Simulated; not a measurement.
# Se4HgIn2, a composed functional: a self-consistent calculation at fixed positions

Program: an electronic-structure code (development build), plane waves with its own PAW datasets. The cell matches entry 1537377 of the Crystallography Open Database, at 0.981 times its volume per atom.

## Input

Lengths are in Å, energies in eV and positions fractional. Keys for the starting density, mixing and convergence are left out.

```yaml
crystal:
  lattice:
    - [0.0, 5.727939, 0.0]
    - [5.727939, 0.0, 0.0]
    - [2.86397, 2.86397, -5.863089]
  atoms:
    - { symbol: Se, position: [0.367, 0.407, 0.726] }
    - { symbol: Se, position: [0.593, 0.093, 0.274] }
    - { symbol: Se, position: [0.907, 0.867, 0.726] }
    - { symbol: Se, position: [0.133, 0.633, 0.274] }
    - { symbol: Hg, position: [0.0, 0.0, 0.0] }
    - { symbol: In, position: [0.75, 0.25, 0.5] }
    - { symbol: In, position: [0.5, 0.5, 0.0] }
kpoints:
  mp_grid: { grid: [2, 2, 2], shift: [0, 0, 0] }
magnetization:
  spin_polarized: false
scf:
  occupations: { method: fermi_dirac, width: 0.0271 }
hamiltonian:
  pseudopotentials: { kind: paw }
  xc: { preset: r2scan0, exx: 0.155 }
basis:
  ecutwfc: 500
```

## Result

The hybrid ran on the mesh above. Its free energy and density were then corrected to a 4×4×3 mesh, by adding the change that an r2SCAN run showed between the two meshes.

- Free energy: -46964.4260 eV per cell, -6709.2037 eV per atom (its zero depends on the PAW datasets)
- Valence electrons: 110
- k-points at the start of the run: 4
- Spin: not polarised

Electrons near each atom are the smooth valence density's integral over a sphere (radii in Å: Se 1.40, Hg 1.40, In 1.40). The spheres may overlap, only waves up to 11 Å⁻¹ are summed, and the values aren't ionic charges.

| Atom | Electrons |
|---|---|
| Se 1 | 15.11 |
| Se 2 | 15.11 |
| Se 3 | 15.11 |
| Se 4 | 15.11 |
| Hg 5 | 18.68 |
| In 6 | 11.53 |
| In 7 | 11.47 |

Long-wave Fourier components of the smooth valence density, as its integral over the cell times exp(-iG·r), in electrons:

| h k l | d, Å | Re | Im |
|---|---|---|---|
| 0 0 1 | 5.863 | 8.77 | 0.00 |
| 0 1 1 | 5.147 | 6.36 | 5.06 |
| 1 0 1 | 5.147 | 6.36 | -5.06 |
| 0 1 0 | 5.147 | 6.36 | -5.06 |
| 1 0 0 | 5.147 | 6.36 | 5.06 |
| 1 1 1 | 4.050 | 14.3 | 0.00 |
| 1 -1 0 | 4.050 | 14.3 | 0.00 |
| 1 1 2 | 3.332 | 30.0 | -45.4 |
| 1 1 0 | 3.332 | 30.0 | 45.4 |
| 1 -1 1 | 3.332 | 30.0 | 45.4 |
| 1 -1 -1 | 3.332 | 30.0 | -45.4 |
| 0 1 2 | 3.229 | 5.29 | -10.9 |
| 1 0 2 | 3.229 | 5.29 | 10.9 |
| 0 1 -1 | 3.229 | 5.29 | 10.9 |

This state isn't known to be the ground state.
